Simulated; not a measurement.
# NiMnSb, PBE: a self-consistent calculation at fixed positions

Program: an electronic-structure code (development build), plane waves with its own PAW datasets. The cell is a crystal's, with a point defect. It was generated, and needn't be a real material.

## Input

Lengths are in Å, energies in eV and positions fractional. Keys for the starting density, mixing and convergence are left out.

```yaml
crystal:
  lattice:
    - [-0.003632, 2.950824, 2.993764]
    - [2.969169, 0.013189, 2.976943]
    - [2.959345, 2.92418, 0.023013]
  atoms:
    - { symbol: Ni, position: [0.247397, 0.24607, 0.303813] }
    - { symbol: Mn, position: [0.988169, 0.970989, 0.039404] }
    - { symbol: Sb, position: [0.47492, 0.518504, 0.494747] }
kpoints:
  mp_grid: { grid: [5, 5, 5], shift: [0.0, 0.0, 0.5] }
magnetization:
  spin_polarized: false
scf:
  occupations: { method: fermi_dirac }
  lower_state_search: "off"
hamiltonian:
  pseudopotentials: { kind: paw }
  xc: pbe
basis:
  ecutwfc: 420
```

## Result

- Free energy: -16221.8285 eV per cell, -5407.2762 eV per atom (its zero depends on the PAW datasets)
- Energy extrapolated to zero smearing: -16221.6993 eV per cell
- Valence electrons: 48
- k-points at the start of the run: 63
- Spin: not polarised

Electrons near each atom are the smooth valence density's integral over a sphere (radii in Å: Ni 1.38, Mn 1.40, Sb 1.40). The spheres may overlap, only waves up to 11 Å⁻¹ are summed, and the values aren't ionic charges.

| Atom | Electrons |
|---|---|
| Ni 1 | 18.02 |
| Mn 2 | 14.39 |
| Sb 3 | 13.25 |

Long-wave Fourier components of the smooth valence density, as its integral over the cell times exp(-iG·r), in electrons:

| h k l | d, Å | Re | Im |
|---|---|---|---|
| 1 0 0 | 3.432 | 1.73 | -15.2 |
| 1 1 1 | 3.427 | 5.68 | 13.2 |
| 0 1 0 | 3.406 | 1.66 | -11.2 |
| 0 0 1 | 3.391 | -3.70 | -16.6 |
| 1 1 0 | 2.974 | 5.21 | 2.45 |
| 0 1 1 | 2.966 | 6.14 | 2.80 |
| 1 0 1 | 2.931 | 5.82 | 4.14 |
| 1 2 1 | 2.102 | 24.4 | -1.69 |
| 2 1 1 | 2.102 | 24.3 | -0.95 |
| 1 0 -1 | 2.098 | 23.8 | 7.04 |
| 1 -1 0 | 2.090 | 24.5 | 0.72 |
| 1 1 2 | 2.080 | 22.3 | -7.59 |
| 0 1 -1 | 2.073 | 23.2 | 6.16 |
| 2 2 1 | 1.797 | -1.02 | -7.96 |

This state isn't known to be the ground state.
